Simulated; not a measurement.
# Br2Cl6Re, revPBE with spin-orbit coupling: a self-consistent calculation at fixed positions

Program: an electronic-structure code (development build), plane waves with its own PAW datasets. The cell is a known structure type with other elements put in, at an estimated volume. It was generated, and needn't be a real material.

## Input

Lengths are in Å, energies in eV and positions fractional. Keys for the starting density, mixing and convergence are left out.

```yaml
crystal:
  lattice:
    - [0.0, 4.884587, 4.884587]
    - [4.884587, 0.0, 4.884587]
    - [4.884587, 4.884587, 0.0]
  atoms:
    - { symbol: Br, position: [0.25, 0.25, 0.25] }
    - { symbol: Br, position: [0.75, 0.75, 0.75] }
    - { symbol: Cl, position: [0.7698, 0.2302, 0.2302] }
    - { symbol: Cl, position: [0.2302, 0.7698, 0.2302] }
    - { symbol: Cl, position: [0.2302, 0.7698, 0.7698] }
    - { symbol: Cl, position: [0.7698, 0.2302, 0.7698] }
    - { symbol: Cl, position: [0.2302, 0.2302, 0.7698] }
    - { symbol: Cl, position: [0.7698, 0.7698, 0.2302] }
    - { symbol: Re, position: [0.0, 0.0, 0.0] }
kpoints:
  mp_grid: { grid: [3, 3, 3], shift: [0.0, 0.0, 0.0] }
magnetization:
  noncollinear: true
  spin_orbit: true
scf:
  occupations: { method: fermi_dirac }
hamiltonian:
  pseudopotentials: { kind: paw_fr }
  xc: revpbe
basis:
  ecutwfc: 420
```

## Result

- Free energy: -22975.5249 eV per cell, -2552.8361 eV per atom (its zero depends on the PAW datasets)
- Energy extrapolated to zero smearing: -22975.4192 eV per cell
- Valence electrons: 71
- k-points at the start of the run: 4
- Spin: spinor wavefunctions, with every site's spin moment under 0.01 μB

Electrons near each atom are the smooth valence density's integral over a sphere (radii in Å: Br 1.40, Cl 1.28, Re 1.40). The spheres may overlap, only waves up to 11 Å⁻¹ are summed, and the values aren't ionic charges.

| Atom | Electrons |
|---|---|
| Br 1 | 5.81 |
| Br 2 | 5.81 |
| Cl 3 | 6.23 |
| Cl 4 | 6.23 |
| Cl 5 | 6.23 |
| Cl 6 | 6.23 |
| Cl 7 | 6.23 |
| Cl 8 | 6.23 |
| Re 9 | 13.99 |

Long-wave Fourier components of the smooth valence density, as its integral over the cell times exp(-iG·r), in electrons:

| h k l | d, Å | Re | Im |
|---|---|---|---|
| 0 0 1 | 5.640 | 16.5 | 0.00 |
| 0 1 0 | 5.640 | 16.5 | 0.00 |
| 1 0 0 | 5.640 | 16.5 | 0.00 |
| 1 1 1 | 5.640 | 16.5 | 0.00 |
| 0 1 1 | 4.885 | 12.4 | 0.00 |
| 1 0 1 | 4.885 | 12.4 | 0.00 |
| 1 1 0 | 4.885 | 12.4 | 0.00 |
| 0 1 -1 | 3.454 | 8.47 | 0.00 |
| 1 0 -1 | 3.454 | 8.47 | 0.00 |
| 1 1 2 | 3.454 | 8.47 | 0.00 |
| 1 2 1 | 3.454 | 8.47 | 0.00 |
| 1 -1 0 | 3.454 | 8.47 | 0.00 |
| 2 1 1 | 3.454 | 8.47 | 0.00 |
| 0 1 2 | 2.946 | 7.08 | 0.00 |

This state isn't known to be the ground state.
